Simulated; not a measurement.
# In2Lu6N2, a composed functional: a self-consistent calculation at fixed positions

Program: an electronic-structure code (development build), plane waves with its own PAW datasets. The cell is a slab in vacuum. It was generated, and needn't be a real material.

## Input

Lengths are in Å, energies in eV and positions fractional. Keys for the starting density, mixing and convergence are left out.

```yaml
crystal:
  lattice:
    - [4.648039, 0.0, 0.0]
    - [0.035899, -4.649756, 0.0]
    - [0.0, 0.0, 19.60009]
  atoms:
    - { symbol: In, position: [0.99319, 0.980201, 0.051091] }
    - { symbol: In, position: [0.950416, 0.963352, 0.285733] }
    - { symbol: Lu, position: [0.96058, 0.485276, 0.172087] }
    - { symbol: Lu, position: [0.979023, 0.451057, 0.398257] }
    - { symbol: Lu, position: [0.495746, 0.489069, 0.053944] }
    - { symbol: Lu, position: [0.469726, 0.45013, 0.283477] }
    - { symbol: Lu, position: [0.493655, 0.998568, 0.16392] }
    - { symbol: Lu, position: [0.410937, 0.969271, 0.402553] }
    - { symbol: "N", position: [0.484214, 0.479544, 0.178615] }
    - { symbol: "N", position: [0.436569, 0.460568, 0.395845] }
kpoints:
  mp_grid: { grid: [4, 4, 1], shift: [0.5, 0.5, 0.0] }
magnetization:
  spin_polarized: false
scf:
  occupations: { method: methfessel_paxton, width: 0.0583 }
  lower_state_search: "off"
hamiltonian:
  pseudopotentials: { kind: paw }
  xc: { exchange: r2scan, correlation: pbe }
basis:
  ecutwfc: 500
```

## Result

- Free energy: -100448.4642 eV per cell, -10044.8464 eV per atom (its zero depends on the PAW datasets)
- Energy extrapolated to zero smearing: -100448.4642 eV per cell
- Valence electrons: 186
- k-points at the start of the run: 8
- Spin: not polarised

Electrons near each atom are the smooth valence density's integral over a sphere (radii in Å: In 1.40, Lu 1.40, N 1.02). The spheres may overlap, only waves up to 11 Å⁻¹ are summed, and the values aren't ionic charges.

| Atom | Electrons |
|---|---|
| In 1 | 11.51 |
| In 2 | 11.66 |
| Lu 3 | 23.04 |
| Lu 4 | 22.99 |
| Lu 5 | 22.78 |
| Lu 6 | 23.22 |
| Lu 7 | 23.03 |
| Lu 8 | 22.89 |
| N 9 | 5.07 |
| N 10 | 4.98 |

Long-wave Fourier components of the smooth valence density, as its integral over the cell times exp(-iG·r), in electrons:

| h k l | d, Å | Re | Im |
|---|---|---|---|
| 0 0 1 | 19.600 | 9.97 | -128 |
| 0 0 2 | 9.800 | -15.8 | -1.96 |
| 0 0 3 | 6.533 | 4.67 | -46.8 |
| 0 0 4 | 4.900 | -30.8 | 14.2 |
| 0 1 0 | 4.650 | -28.0 | -9.91 |
| 1 0 0 | 4.648 | -26.9 | -7.01 |
| 0 1 1 | 4.524 | -14.4 | 22.5 |
| 0 1 -1 | 4.524 | 1.99 | -18.0 |
| 1 0 1 | 4.522 | -12.9 | 28.2 |
| 1 0 -1 | 4.522 | -6.58 | -8.39 |
| 0 1 2 | 4.201 | 8.63 | 5.71 |
| 0 1 -2 | 4.201 | 2.96 | 2.67 |
| 1 0 2 | 4.199 | 14.7 | 2.31 |
| 1 0 -2 | 4.199 | -10.1 | -11.6 |

This state isn't known to be the ground state.
